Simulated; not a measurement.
# BaTiO3, a composed functional: a self-consistent calculation at fixed positions

Program: an electronic-structure code (development build), plane waves with its own PAW datasets. The cell matches entry 2100860 of the Crystallography Open Database, at 1.016 times its volume per atom.

## Input

Lengths are in Å, energies in eV and positions fractional. Keys for the starting density, mixing and convergence are left out.

```yaml
crystal:
  lattice:
    - [4.02137869, 0.0, 0.0]
    - [0.0, 4.02137869, 0.0]
    - [0.0, 0.0, 4.03967687]
  atoms:
    - { symbol: Ba, position: [0.0, 0.0, 0.0] }
    - { symbol: Ti, position: [0.5, 0.5, 0.5], spin: 1.0 }
    - { symbol: O, position: [0.5, 0.5, 0.0] }
    - { symbol: O, position: [0.5, 0.0, 0.5] }
    - { symbol: O, position: [0.0, 0.5, 0.5] }
kpoints:
  mp_grid: { grid: [3, 3, 3], shift: [0, 0, 0] }
magnetization:
  spin_polarized: true
scf:
  occupations: { method: gaussian, width: 0.0254 }
hamiltonian:
  pseudopotentials: { kind: paw }
  xc: { preset: r2scan0, exx: 0.318 }
basis:
  ecutwfc: 500
```

## Result

The hybrid ran on the mesh above. Its free energy and density were then corrected to a 5×5×5 mesh, by adding the change that an r2SCAN run showed between the two meshes.

- Free energy: -10180.7473 eV per cell, -2036.1495 eV per atom (its zero depends on the PAW datasets)
- Valence electrons: 40
- k-points at the start of the run: 6
- Spin: collinear, with every site's spin moment under 0.01 μB

Electrons near each atom are the smooth valence density's integral over a sphere (radii in Å: Ba 1.40, Ti 1.40, O 0.95). The spheres may overlap, only waves up to 11 Å⁻¹ are summed, and the values aren't ionic charges.

| Atom | Electrons |
|---|---|
| Ba 1 | 7.40 |
| Ti 2 | 11.41 |
| O 3 | 5.76 |
| O 4 | 5.77 |
| O 5 | 5.77 |

Long-wave Fourier components of the smooth valence density, as its integral over the cell times exp(-iG·r), in electrons:

| h k l | d, Å | Re | Im |
|---|---|---|---|
| 0 0 1 | 4.040 | -8.46 | 0.00 |
| 0 1 0 | 4.021 | -8.46 | 0.00 |
| 1 0 0 | 4.021 | -8.46 | 0.00 |
| 0 1 1 | 2.850 | 5.39 | 0.00 |
| 0 1 -1 | 2.850 | 5.39 | 0.00 |
| 1 0 1 | 2.850 | 5.39 | 0.00 |
| 1 0 -1 | 2.850 | 5.39 | 0.00 |
| 1 1 0 | 2.844 | 5.38 | 0.00 |
| 1 -1 0 | 2.844 | 5.38 | 0.00 |
| 1 1 1 | 2.325 | 7.31 | 0.00 |
| 1 1 -1 | 2.325 | 7.31 | 0.00 |
| 1 -1 1 | 2.325 | 7.31 | 0.00 |
| 1 -1 -1 | 2.325 | 7.31 | 0.00 |
| 0 0 2 | 2.020 | 15.0 | 0.00 |

This state isn't known to be the ground state. A hybrid can settle in a wrong state on a partly filled d or f shell, so these values are doubtful.
